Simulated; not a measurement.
# Ta6Au2, a composed functional: a self-consistent calculation at fixed positions

Program: an electronic-structure code (development build), plane waves with its own PAW datasets. The cell matches entry 1510309 of the Crystallography Open Database, at 1.043 times its volume per atom.

## Input

Lengths are in Å, energies in eV and positions fractional. Keys for the starting density, mixing and convergence are left out.

```yaml
crystal:
  lattice:
    - [5.293301, 0.0, 0.0]
    - [0.0, 5.293301, 0.0]
    - [0.0, 0.0, 5.293301]
  atoms:
    - { symbol: Ta, position: [0.25, 0.0, 0.5] }
    - { symbol: Ta, position: [0.5, 0.75, 0.0] }
    - { symbol: Ta, position: [0.75, 0.0, 0.5] }
    - { symbol: Ta, position: [0.5, 0.25, 0.0] }
    - { symbol: Ta, position: [0.0, 0.5, 0.75] }
    - { symbol: Ta, position: [0.0, 0.5, 0.25] }
    - { symbol: Au, position: [0.0, 0.0, 0.0] }
    - { symbol: Au, position: [0.5, 0.5, 0.5] }
kpoints:
  mp_grid: { grid: [2, 2, 2], shift: [0, 0, 0] }
magnetization:
  spin_polarized: false
scf:
  occupations: { method: fermi_dirac }
hamiltonian:
  pseudopotentials: { kind: paw }
  xc: { preset: r2scan0, exx: 0.108 }
basis:
  ecutwfc: 500
```

## Result

The hybrid ran on the mesh above. Its free energy and density were then corrected to a 4×4×4 mesh, by adding the change that an r2SCAN run showed between the two meshes.

- Free energy: -85979.2243 eV per cell, -10747.4030 eV per atom (its zero depends on the PAW datasets)
- Valence electrons: 116
- k-points at the start of the run: 4
- Spin: not polarised

Electrons near each atom are the smooth valence density's integral over a sphere (radii in Å: Ta 1.40, Au 1.40). The spheres may overlap, only waves up to 11 Å⁻¹ are summed, and the values aren't ionic charges.

| Atom | Electrons |
|---|---|
| Ta 1 | 11.17 |
| Ta 2 | 11.17 |
| Ta 3 | 11.17 |
| Ta 4 | 11.17 |
| Ta 5 | 11.17 |
| Ta 6 | 11.17 |
| Au 7 | 18.09 |
| Au 8 | 18.09 |

Long-wave Fourier components of the smooth valence density, as its integral over the cell times exp(-iG·r), in electrons:

| h k l | d, Å | Re | Im |
|---|---|---|---|
| 0 1 1 | 3.743 | 11.1 | 0.00 |
| 0 1 -1 | 3.743 | 11.1 | 0.00 |
| 1 0 1 | 3.743 | 11.1 | 0.00 |
| 1 0 -1 | 3.743 | 11.1 | 0.00 |
| 1 1 0 | 3.743 | 11.1 | 0.00 |
| 1 -1 0 | 3.743 | 11.1 | 0.00 |
| 0 0 2 | 2.647 | 32.1 | 0.00 |
| 0 2 0 | 2.647 | 32.1 | 0.00 |
| 2 0 0 | 2.647 | 32.1 | 0.00 |
| 0 1 2 | 2.367 | 18.4 | 0.00 |
| 0 1 -2 | 2.367 | 18.4 | 0.00 |
| 0 2 1 | 2.367 | -18.4 | 0.00 |
| 0 2 -1 | 2.367 | -18.4 | 0.00 |
| 1 0 2 | 2.367 | -18.4 | 0.00 |

This state isn't known to be the ground state.
